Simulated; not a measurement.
# O6Pb2TeMg, a composed functional: a self-consistent calculation at fixed positions

Program: an electronic-structure code (development build), plane waves with its own PAW datasets. The cell matches entry 1008899 of the Crystallography Open Database, at 1.048 times its volume per atom.

## Input

Lengths are in Å, energies in eV and positions fractional. Keys for the starting density, mixing and convergence are left out.

```yaml
crystal:
  lattice:
    - [0.0, 4.054345, 4.054345]
    - [4.054345, 0.0, 4.054345]
    - [4.054345, 4.054345, 0.0]
  atoms:
    - { symbol: O, position: [0.7393, 0.2607, 0.2607] }
    - { symbol: O, position: [0.2607, 0.7393, 0.2607] }
    - { symbol: O, position: [0.2607, 0.7393, 0.7393] }
    - { symbol: O, position: [0.7393, 0.2607, 0.7393] }
    - { symbol: O, position: [0.2607, 0.2607, 0.7393] }
    - { symbol: O, position: [0.7393, 0.7393, 0.2607] }
    - { symbol: Pb, position: [0.25, 0.25, 0.25] }
    - { symbol: Pb, position: [0.75, 0.75, 0.75] }
    - { symbol: Te, position: [0.5, 0.5, 0.5] }
    - { symbol: Mg, position: [0.0, 0.0, 0.0] }
kpoints:
  mp_grid: { grid: [4, 4, 4], shift: [0.0, 0.0, 0.0] }
magnetization:
  spin_polarized: false
scf:
  occupations: { method: fermi_dirac }
  lower_state_search: "off"
hamiltonian:
  pseudopotentials: { kind: paw }
  xc: { exchange: { pbe: 0.5, rpbe: 0.5 }, correlation: pbe }
basis:
  ecutwfc: 420
```

## Result

- Free energy: -36146.6880 eV per cell, -3614.6688 eV per atom (its zero depends on the PAW datasets)
- Energy extrapolated to zero smearing: -36146.6880 eV per cell
- Valence electrons: 90
- k-points at the start of the run: 8
- Spin: not polarised

Electrons near each atom are the smooth valence density's integral over a sphere (radii in Å: O 0.95, Pb 1.40, Te 1.40, Mg 1.40). The spheres may overlap, only waves up to 11 Å⁻¹ are summed, and the values aren't ionic charges.

| Atom | Electrons |
|---|---|
| O 1 | 5.72 |
| O 2 | 5.72 |
| O 3 | 5.72 |
| O 4 | 5.72 |
| O 5 | 5.72 |
| O 6 | 5.72 |
| Pb 7 | 11.74 |
| Pb 8 | 11.74 |
| Te 9 | 15.25 |
| Mg 10 | 9.38 |

Long-wave Fourier components of the smooth valence density, as its integral over the cell times exp(-iG·r), in electrons:

| h k l | d, Å | Re | Im |
|---|---|---|---|
| 0 0 1 | 4.682 | -6.02 | 0.00 |
| 0 1 0 | 4.682 | -6.02 | 0.00 |
| 1 0 0 | 4.682 | -6.02 | 0.00 |
| 1 1 1 | 4.682 | -6.02 | 0.00 |
| 0 1 1 | 4.054 | 10.7 | 0.00 |
| 1 0 1 | 4.054 | 10.7 | 0.00 |
| 1 1 0 | 4.054 | 10.7 | 0.00 |
| 0 1 -1 | 2.867 | 21.2 | 0.00 |
| 1 0 -1 | 2.867 | 21.2 | 0.00 |
| 1 1 2 | 2.867 | 21.2 | 0.00 |
| 1 2 1 | 2.867 | 21.2 | 0.00 |
| 1 -1 0 | 2.867 | 21.2 | 0.00 |
| 2 1 1 | 2.867 | 21.2 | 0.00 |
| 0 1 2 | 2.445 | -0.65 | 0.00 |

This state isn't known to be the ground state.
